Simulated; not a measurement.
# Lu2P2, r2SCAN0: a self-consistent calculation at fixed positions

Program: an electronic-structure code (development build), plane waves with its own PAW datasets. The cell is a known structure type with other elements put in, at an estimated volume. It was generated, and needn't be a real material.

## Input

Lengths are in Å, energies in eV and positions fractional. Keys for the starting density, mixing and convergence are left out.

```yaml
crystal:
  lattice:
    - [0.0, 3.538513, 0.0]
    - [3.538513, 0.0, 0.0]
    - [1.769256, 1.769256, -6.05538]
  atoms:
    - { symbol: Lu, position: [0.0, 0.0, 0.0] }
    - { symbol: Lu, position: [0.75, 0.25, 0.5] }
    - { symbol: P, position: [0.5, 0.5, 0.0] }
    - { symbol: P, position: [0.25, 0.75, 0.5] }
kpoints:
  mp_grid: { grid: [3, 3, 2], shift: [0, 0, 0] }
magnetization:
  spin_polarized: false
scf:
  occupations: { method: fermi_dirac }
hamiltonian:
  pseudopotentials: { kind: paw }
  xc: r2scan0
basis:
  ecutwfc: 500
```

## Result

The hybrid ran on the mesh above. Its free energy and density were then corrected to a 5×5×3 mesh, by adding the change that an r2SCAN run showed between the two meshes.

- Free energy: -30999.3216 eV per cell, -7749.8304 eV per atom (its zero depends on the PAW datasets)
- Valence electrons: 60
- k-points at the start of the run: 8
- Spin: not polarised

Electrons near each atom are the smooth valence density's integral over a sphere (radii in Å: Lu 1.40, P 1.39). The spheres may overlap, only waves up to 11 Å⁻¹ are summed, and the values aren't ionic charges.

| Atom | Electrons |
|---|---|
| Lu 1 | 23.22 |
| Lu 2 | 23.22 |
| P 3 | 4.95 |
| P 4 | 4.95 |

Long-wave Fourier components of the smooth valence density, as its integral over the cell times exp(-iG·r), in electrons:

| h k l | d, Å | Re | Im |
|---|---|---|---|
| 0 1 0 | 3.397 | 16.0 | -16.0 |
| 0 1 1 | 3.397 | 16.0 | 16.0 |
| 1 0 0 | 3.397 | 16.0 | 16.0 |
| 1 0 1 | 3.397 | 16.0 | -16.0 |
| 0 0 2 | 3.028 | 38.9 | 0.00 |
| 0 1 2 | 2.661 | 14.6 | -14.6 |
| 0 1 -1 | 2.661 | 14.6 | 14.6 |
| 1 0 2 | 2.661 | 14.6 | 14.6 |
| 1 0 -1 | 2.661 | 14.6 | -14.6 |
| 1 1 0 | 2.312 | 30.1 | 0.00 |
| 1 1 2 | 2.312 | 30.1 | 0.00 |
| 1 -1 1 | 2.312 | 30.1 | 0.00 |
| 1 -1 -1 | 2.312 | 30.1 | 0.00 |
| 0 1 3 | 1.999 | 12.4 | 12.4 |

This state isn't known to be the ground state.
